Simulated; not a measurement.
# Pd2Sb4La2, r2SCAN: a self-consistent calculation at fixed positions

Program: an electronic-structure code (development build), plane waves with its own PAW datasets. The cell is a known structure type with other elements put in, then strained and with its atoms displaced. It was generated, and needn't be a real material.

## Input

Lengths are in Å, energies in eV and positions fractional. Keys for the starting density, mixing and convergence are left out.

```yaml
crystal:
  lattice:
    - [4.535437, -0.09056, -0.082117]
    - [-0.09056, 4.382132, 0.041767]
    - [-0.193112, 0.098221, 10.534655]
  atoms:
    - { symbol: Pd, position: [0.739297, 0.316524, 0.002299] }
    - { symbol: Pd, position: [0.1993, 0.63291, 0.000631] }
    - { symbol: Sb, position: [0.222259, 0.286002, 0.158914] }
    - { symbol: Sb, position: [0.707021, 0.683163, 0.838768] }
    - { symbol: La, position: [0.19394, 0.16358, 0.728581] }
    - { symbol: La, position: [0.742753, 0.714556, 0.270519] }
    - { symbol: Sb, position: [0.786156, 0.236065, 0.507485] }
    - { symbol: Sb, position: [0.236334, 0.755277, 0.503663] }
kpoints:
  mp_grid: { grid: [4, 4, 2], shift: [0.5, 0.0, 0.5] }
magnetization:
  spin_polarized: false
scf:
  occupations: { method: fermi_dirac }
  lower_state_search: "off"
hamiltonian:
  pseudopotentials: { kind: paw }
  xc: r2scan
basis:
  ecutwfc: 500
```

## Result

- Free energy: -52502.0286 eV per cell, -6562.7536 eV per atom (its zero depends on the PAW datasets)
- Energy extrapolated to zero smearing: -52501.9460 eV per cell
- Valence electrons: 118
- k-points at the start of the run: 16
- Spin: not polarised

Electrons near each atom are the smooth valence density's integral over a sphere (radii in Å: Pd 1.40, Sb 1.40, La 1.40). The spheres may overlap, only waves up to 11 Å⁻¹ are summed, and the values aren't ionic charges.

| Atom | Electrons |
|---|---|
| Pd 1 | 17.54 |
| Pd 2 | 17.62 |
| Sb 3 | 13.46 |
| Sb 4 | 13.33 |
| La 5 | 8.25 |
| La 6 | 8.19 |
| Sb 7 | 13.19 |
| Sb 8 | 13.18 |

Long-wave Fourier components of the smooth valence density, as its integral over the cell times exp(-iG·r), in electrons:

| h k l | d, Å | Re | Im |
|---|---|---|---|
| 0 0 1 | 10.528 | 18.8 | 0.79 |
| 0 0 2 | 5.264 | 30.5 | -2.55 |
| 1 0 0 | 4.530 | 8.18 | 0.59 |
| 0 1 0 | 4.379 | -19.6 | -2.43 |
| 1 0 -1 | 4.217 | 5.85 | 2.29 |
| 1 0 1 | 4.108 | -7.38 | -0.94 |
| 0 1 1 | 4.069 | -27.0 | -0.12 |
| 0 1 -1 | 4.018 | -13.9 | -5.86 |
| 0 0 3 | 3.509 | -9.65 | 0.94 |
| 1 0 -2 | 3.496 | 24.7 | 4.70 |
| 0 1 2 | 3.396 | -31.0 | -5.09 |
| 1 0 2 | 3.374 | -13.7 | -4.73 |
| 0 1 -2 | 3.337 | 8.21 | -0.28 |
| 1 -1 0 | 3.214 | -13.8 | 1.68 |

This state isn't known to be the ground state.
